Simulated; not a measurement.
# Au2Gd2, PBE: a self-consistent calculation at fixed positions

Program: an electronic-structure code (development build), plane waves with its own PAW datasets. The cell is disordered. It was generated, and needn't be a real material.

## Input

Lengths are in Å, energies in eV and positions fractional. Keys for the starting density, mixing and convergence are left out.

```yaml
crystal:
  lattice:
    - [3.874203, 0.934227, 0.350564]
    - [-0.055258, 5.34917, 0.16624]
    - [-0.148628, 0.357686, 4.823268]
  atoms:
    - { symbol: Au, position: [0.585248, 0.326446, 0.338463] }
    - { symbol: Au, position: [0.90425, 0.531793, 0.662006] }
    - { symbol: Gd, position: [0.180014, 0.992132, 0.634772] }
    - { symbol: Gd, position: [0.711576, 0.821633, 0.137273] }
kpoints:
  mp_grid: { grid: [5, 4, 4], shift: [0.5, 0.0, 0.0] }
magnetization:
  spin_polarized: false
scf:
  occupations: { method: fermi_dirac }
  lower_state_search: "off"
hamiltonian:
  pseudopotentials: { kind: paw }
  xc: pbe
basis:
  ecutwfc: 420
```

## Result

- Free energy: -44949.8937 eV per cell, -11237.4734 eV per atom (its zero depends on the PAW datasets)
- Energy extrapolated to zero smearing: -44949.1042 eV per cell
- Valence electrons: 74
- k-points at the start of the run: 42
- Spin: not polarised

Electrons near each atom are the smooth valence density's integral over a sphere (radii in Å: Au 1.40, Gd 1.40). The spheres may overlap, only waves up to 11 Å⁻¹ are summed, and the values aren't ionic charges.

| Atom | Electrons |
|---|---|
| Au 1 | 17.95 |
| Au 2 | 17.99 |
| Gd 3 | 16.00 |
| Gd 4 | 16.01 |

Long-wave Fourier components of the smooth valence density, as the integral over the cell of the density times exp(-iG·r), in electrons:

| h k l | d, Å | Re | Im |
|---|---|---|---|
| 0 1 0 | 5.192 | -2.23 | 2.80 |
| 0 0 1 | 4.805 | -16.6 | -0.14 |
| 1 0 0 | 3.892 | 1.88 | 16.0 |
| 0 1 1 | 3.698 | 0.88 | 10.8 |
| 1 1 0 | 3.506 | -6.96 | -6.12 |
| 0 1 -1 | 3.377 | 9.82 | 12.0 |
| 1 0 1 | 3.105 | 10.3 | 29.1 |
| 1 1 1 | 2.992 | 8.13 | 0.65 |
| 1 0 -1 | 2.949 | -18.4 | -15.4 |
| 1 -1 0 | 2.829 | 3.26 | -21.8 |
| 1 1 -1 | 2.696 | -24.6 | 11.4 |
| 0 2 0 | 2.596 | 6.85 | 12.5 |
| 1 -1 -1 | 2.450 | -2.10 | 25.1 |
| 1 -1 1 | 2.426 | 13.9 | 9.70 |

This state isn't known to be the ground state. Spin polarisation was switched off, and a magnetic state may lie much lower.
